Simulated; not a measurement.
# Tl4Se4, r2SCAN: a self-consistent calculation at fixed positions

Program: an electronic-structure code (development build), plane waves with its own PAW datasets. The cell is a known structure type with other elements put in, then strained and with its atoms displaced. It was generated, and needn't be a real material.

## Input

Lengths are in Å, energies in eV and positions fractional. Keys for the starting density, mixing and convergence are left out.

```yaml
crystal:
  lattice:
    - [-3.949235, 4.082078, 3.465066]
    - [4.062259, -4.079492, 3.591518]
    - [3.912918, 4.043175, -3.462106]
  atoms:
    - { symbol: Tl, position: [0.778889, 0.261298, 0.52367] }
    - { symbol: Tl, position: [0.221911, 0.741464, 0.537873] }
    - { symbol: Tl, position: [0.287602, 0.260017, 0.012953] }
    - { symbol: Tl, position: [0.738981, 0.721997, 0.973103] }
    - { symbol: Se, position: [0.655192, 0.149489, 0.832595] }
    - { symbol: Se, position: [0.135169, 0.295381, 0.493364] }
    - { symbol: Se, position: [0.341027, 0.83406, 0.158247] }
    - { symbol: Se, position: [0.815372, 0.678843, 0.476187] }
kpoints:
  mp_grid: { grid: [4, 4, 3], shift: [0.5, 0.0, 0.5] }
magnetization:
  spin_polarized: false
scf:
  occupations: { method: fermi_dirac }
  lower_state_search: "off"
hamiltonian:
  pseudopotentials: { kind: paw }
  xc: r2scan
basis:
  ecutwfc: 500
```

## Result

- Free energy: -67748.6752 eV per cell, -8468.5844 eV per atom (its zero depends on the PAW datasets)
- Energy extrapolated to zero smearing: -67748.6736 eV per cell
- Valence electrons: 116
- k-points at the start of the run: 24
- Spin: not polarised

Electrons near each atom are the smooth valence density's integral over a sphere (radii in Å: Tl 1.40, Se 1.40). The spheres may overlap, only waves up to 11 Å⁻¹ are summed, and the values aren't ionic charges.

| Atom | Electrons |
|---|---|
| Tl 1 | 11.44 |
| Tl 2 | 11.37 |
| Tl 3 | 11.17 |
| Tl 4 | 11.14 |
| Se 5 | 15.04 |
| Se 6 | 15.14 |
| Se 7 | 14.92 |
| Se 8 | 15.04 |

Long-wave Fourier components of the smooth valence density, as the integral over the cell of the density times exp(-iG·r), in electrons:

| h k l | d, Å | Re | Im |
|---|---|---|---|
| 1 -1 0 | 5.716 | -11.6 | -0.68 |
| 0 0 1 | 5.665 | -13.1 | 2.61 |
| 0 1 0 | 5.369 | 1.65 | -0.10 |
| 1 0 0 | 5.329 | -0.09 | 2.34 |
| 0 1 -1 | 5.324 | -1.16 | 0.05 |
| 1 0 -1 | 5.200 | -9.27 | -2.01 |
| 1 -1 1 | 4.062 | 5.63 | -7.49 |
| 1 -1 -1 | 3.986 | 6.99 | 1.35 |
| 1 1 -1 | 3.527 | 16.0 | 2.43 |
| 1 -2 1 | 3.248 | 32.2 | 1.22 |
| 1 -2 0 | 3.238 | -36.5 | 1.52 |
| 1 0 1 | 3.231 | -39.7 | -3.19 |
| 0 1 1 | 3.220 | 28.6 | 3.06 |
| 2 -1 0 | 3.212 | 27.8 | 5.44 |

This state isn't known to be the ground state.
